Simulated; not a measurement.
# La2Ca2Si2, r2SCAN: a self-consistent calculation at fixed positions

Program: an electronic-structure code (development build), plane waves with its own PAW datasets. The cell is a known structure type with other elements put in, at an estimated volume. It was generated, and needn't be a real material.

## Input

Lengths are in Å, energies in eV and positions fractional. Keys for the starting density, mixing and convergence are left out.

```yaml
crystal:
  lattice:
    - [4.595135, 0.0, 0.0]
    - [-2.297568, 3.979506, 0.0]
    - [0.0, 0.0, 8.785166]
  atoms:
    - { symbol: La, position: [0.0, 0.0, 0.0] }
    - { symbol: La, position: [0.0, 0.0, 0.5] }
    - { symbol: Ca, position: [0.3333, 0.6667, 0.25] }
    - { symbol: Ca, position: [0.6666, 0.3333, 0.75] }
    - { symbol: Si, position: [0.3333, 0.6667, 0.75] }
    - { symbol: Si, position: [0.6666, 0.3333, 0.25] }
kpoints:
  mp_grid: { grid: [5, 5, 2], shift: [0.0, 0.0, 0.0] }
magnetization:
  spin_polarized: false
scf:
  occupations: { method: fermi_dirac, width: 0.0462 }
  lower_state_search: "off"
hamiltonian:
  pseudopotentials: { kind: paw }
  xc: r2scan
basis:
  ecutwfc: 500
```

## Result

- Free energy: -17451.9063 eV per cell, -2908.6511 eV per atom (its zero depends on the PAW datasets)
- Energy extrapolated to zero smearing: -17451.8889 eV per cell
- Valence electrons: 50
- k-points at the start of the run: 18
- Spin: not polarised

Electrons near each atom are the smooth valence density's integral over a sphere (radii in Å: La 1.40, Ca 1.40, Si 1.40). The spheres may overlap, only waves up to 11 Å⁻¹ are summed, and the values aren't ionic charges.

| Atom | Electrons |
|---|---|
| La 1 | 8.17 |
| La 2 | 8.17 |
| Ca 3 | 8.73 |
| Ca 4 | 8.73 |
| Si 5 | 3.35 |
| Si 6 | 3.35 |

Long-wave Fourier components of the smooth valence density, as its integral over the cell times exp(-iG·r), in electrons:

| h k l | d, Å | Re | Im |
|---|---|---|---|
| 0 0 2 | 4.393 | -6.55 | 0.00 |
| 0 1 0 | 3.979 | 2.85 | 0.00 |
| 1 0 0 | 3.979 | 2.85 | 0.00 |
| 1 -1 0 | 3.979 | 2.85 | 0.00 |
| 0 1 1 | 3.625 | 8.03 | 0.00 |
| 0 1 -1 | 3.625 | -8.03 | 0.00 |
| 1 0 1 | 3.625 | -8.03 | 0.00 |
| 1 0 -1 | 3.625 | 8.03 | 0.00 |
| 1 -1 1 | 3.625 | 8.03 | 0.00 |
| 1 -1 -1 | 3.625 | -8.03 | 0.00 |
| 0 1 2 | 2.949 | 14.1 | 0.00 |
| 0 1 -2 | 2.949 | 14.1 | 0.00 |
| 1 0 2 | 2.949 | 14.1 | 0.00 |
| 1 0 -2 | 2.949 | 14.1 | 0.00 |

This state isn't known to be the ground state.
